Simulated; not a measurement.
# Os4Ge2Ca4, PBE: a self-consistent calculation at fixed positions

Program: an electronic-structure code (development build), plane waves with its own PAW datasets. The cell is a known structure type with other elements put in, at an estimated volume. It was generated, and needn't be a real material.

## Input

Lengths are in Å, energies in eV and positions fractional. Keys for the starting density, mixing and convergence are left out.

```yaml
crystal:
  lattice:
    - [-5.023376, 0.0, 2.790192]
    - [0.0, 0.0, 5.580384]
    - [0.0, 7.686359, 2.790192]
  atoms:
    - { symbol: Os, position: [0.82116, 0.56043, 0.25272] }
    - { symbol: Os, position: [0.17884, 0.63431, 0.74728] }
    - { symbol: Os, position: [0.67884, 0.63159, 0.75272] }
    - { symbol: Os, position: [0.32116, 0.06315, 0.24728] }
    - { symbol: Ge, position: [0.0, 0.3574, 0.0] }
    - { symbol: Ge, position: [0.5, 0.6074, 0.5] }
    - { symbol: Ca, position: [0.83136, 0.97979, 0.40606] }
    - { symbol: Ca, position: [0.16864, 0.21721, 0.59394] }
    - { symbol: Ca, position: [0.66864, 0.06115, 0.90606] }
    - { symbol: Ca, position: [0.33136, 0.63585, 0.09394] }
kpoints:
  mp_grid: { grid: [4, 4, 3], shift: [0.0, 0.0, 0.5] }
magnetization:
  spin_polarized: false
scf:
  occupations: { method: methfessel_paxton, width: 0.0104 }
  lower_state_search: "off"
hamiltonian:
  pseudopotentials: { kind: paw }
  xc: pbe
basis:
  ecutwfc: 420
```

## Result

- Free energy: -61394.5859 eV per cell, -6139.4586 eV per atom (its zero depends on the PAW datasets)
- Energy extrapolated to zero smearing: -61394.5859 eV per cell
- Valence electrons: 132
- k-points at the start of the run: 17
- Spin: not polarised

Electrons near each atom are the smooth valence density's integral over a sphere (radii in Å: Os 1.40, Ge 1.40, Ca 1.40). The spheres may overlap, only waves up to 11 Å⁻¹ are summed, and the values aren't ionic charges.

| Atom | Electrons |
|---|---|
| Os 1 | 14.80 |
| Os 2 | 14.80 |
| Os 3 | 14.80 |
| Os 4 | 14.80 |
| Ge 5 | 13.27 |
| Ge 6 | 13.27 |
| Ca 7 | 8.53 |
| Ca 8 | 8.53 |
| Ca 9 | 8.53 |
| Ca 10 | 8.53 |

Long-wave Fourier components of the smooth valence density, as its integral over the cell times exp(-iG·r), in electrons:

| h k l | d, Å | Re | Im |
|---|---|---|---|
| 0 1 0 | 4.650 | -22.4 | 13.1 |
| 0 1 1 | 4.650 | -13.1 | -22.4 |
| 1 1 0 | 4.650 | -13.1 | -22.4 |
| 1 1 1 | 4.650 | -22.4 | 13.1 |
| 1 0 1 | 4.205 | 10.6 | 0.00 |
| 1 0 -1 | 4.205 | 10.6 | 0.00 |
| 0 0 2 | 3.843 | -13.0 | 0.00 |
| 0 1 2 | 3.533 | 2.90 | -4.94 |
| 0 1 -1 | 3.533 | 4.94 | 2.90 |
| 1 1 2 | 3.533 | 4.94 | 2.90 |
| 1 1 -1 | 3.533 | 2.90 | -4.94 |
| 1 0 2 | 3.052 | -19.6 | 0.00 |
| 1 0 -2 | 3.052 | 19.6 | 0.00 |
| 1 -1 0 | 2.823 | 2.75 | 10.3 |

This state isn't known to be the ground state.
